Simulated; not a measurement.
# Bi4La2Au2, a composed functional: a self-consistent calculation at fixed positions

Program: an electronic-structure code (development build), plane waves with its own PAW datasets. The cell is strained, with displaced atoms. It was generated, and needn't be a real material.

## Input

Lengths are in Å, energies in eV and positions fractional. Keys for the starting density, mixing and convergence are left out.

```yaml
crystal:
  lattice:
    - [4.503563, -0.010868, -0.015553]
    - [-0.010868, 4.497454, 0.037488]
    - [-0.033427, 0.080571, 9.845344]
  atoms:
    - { symbol: Bi, position: [0.259573, 0.255016, 0.820229] }
    - { symbol: Bi, position: [0.748422, 0.759722, 0.179931] }
    - { symbol: La, position: [0.745697, 0.757217, 0.765243] }
    - { symbol: La, position: [0.247587, 0.248426, 0.234719] }
    - { symbol: Bi, position: [0.743239, 0.256833, 0.503161] }
    - { symbol: Bi, position: [0.242994, 0.759259, 0.494101] }
    - { symbol: Au, position: [0.762291, 0.254588, 0.999631] }
    - { symbol: Au, position: [0.252094, 0.765378, 0.99219] }
kpoints:
  mp_grid: { grid: [3, 3, 1], shift: [0, 0, 0] }
magnetization:
  spin_polarized: false
scf:
  occupations: { method: fermi_dirac }
hamiltonian:
  pseudopotentials: { kind: paw }
  xc: { preset: r2scan0, exx: 0.106 }
basis:
  ecutwfc: 500
```

## Result

The hybrid ran on the mesh above. Its free energy and density were then corrected to a 4×4×2 mesh, by adding the change that an r2SCAN run showed between the two meshes.

- Free energy: -88498.8142 eV per cell, -11062.3518 eV per atom (its zero depends on the PAW datasets)
- Valence electrons: 120
- k-points at the start of the run: 5
- Spin: not polarised

Electrons near each atom are the smooth valence density's integral over a sphere (radii in Å: Bi 1.40, La 1.40, Au 1.40). The spheres may overlap, only waves up to 11 Å⁻¹ are summed, and the values aren't ionic charges.

| Atom | Electrons |
|---|---|
| Bi 1 | 13.08 |
| Bi 2 | 13.06 |
| La 3 | 8.26 |
| La 4 | 8.25 |
| Bi 5 | 12.94 |
| Bi 6 | 12.94 |
| Au 7 | 18.03 |
| Au 8 | 18.03 |

Long-wave Fourier components of the smooth valence density, as its integral over the cell times exp(-iG·r), in electrons:

| h k l | d, Å | Re | Im |
|---|---|---|---|
| 0 0 1 | 9.844 | 22.0 | 0.68 |
| 0 0 2 | 4.922 | 25.5 | 2.02 |
| 1 0 0 | 4.503 | 0.14 | -0.02 |
| 0 1 0 | 4.497 | 1.89 | -0.09 |
| 0 1 1 | 4.116 | 7.59 | -0.70 |
| 1 0 -1 | 4.106 | -6.18 | 0.74 |
| 1 0 1 | 4.085 | 7.38 | -0.78 |
| 0 1 -1 | 4.065 | -5.63 | 0.55 |
| 0 1 2 | 3.348 | 10.1 | -0.57 |
| 1 0 -2 | 3.334 | -12.7 | 0.38 |
| 1 0 2 | 3.311 | 15.1 | -0.34 |
| 0 1 -2 | 3.293 | -8.88 | 0.28 |
| 0 0 3 | 3.281 | -11.4 | 1.54 |
| 1 -1 0 | 3.190 | -16.1 | -1.33 |

This state isn't known to be the ground state.
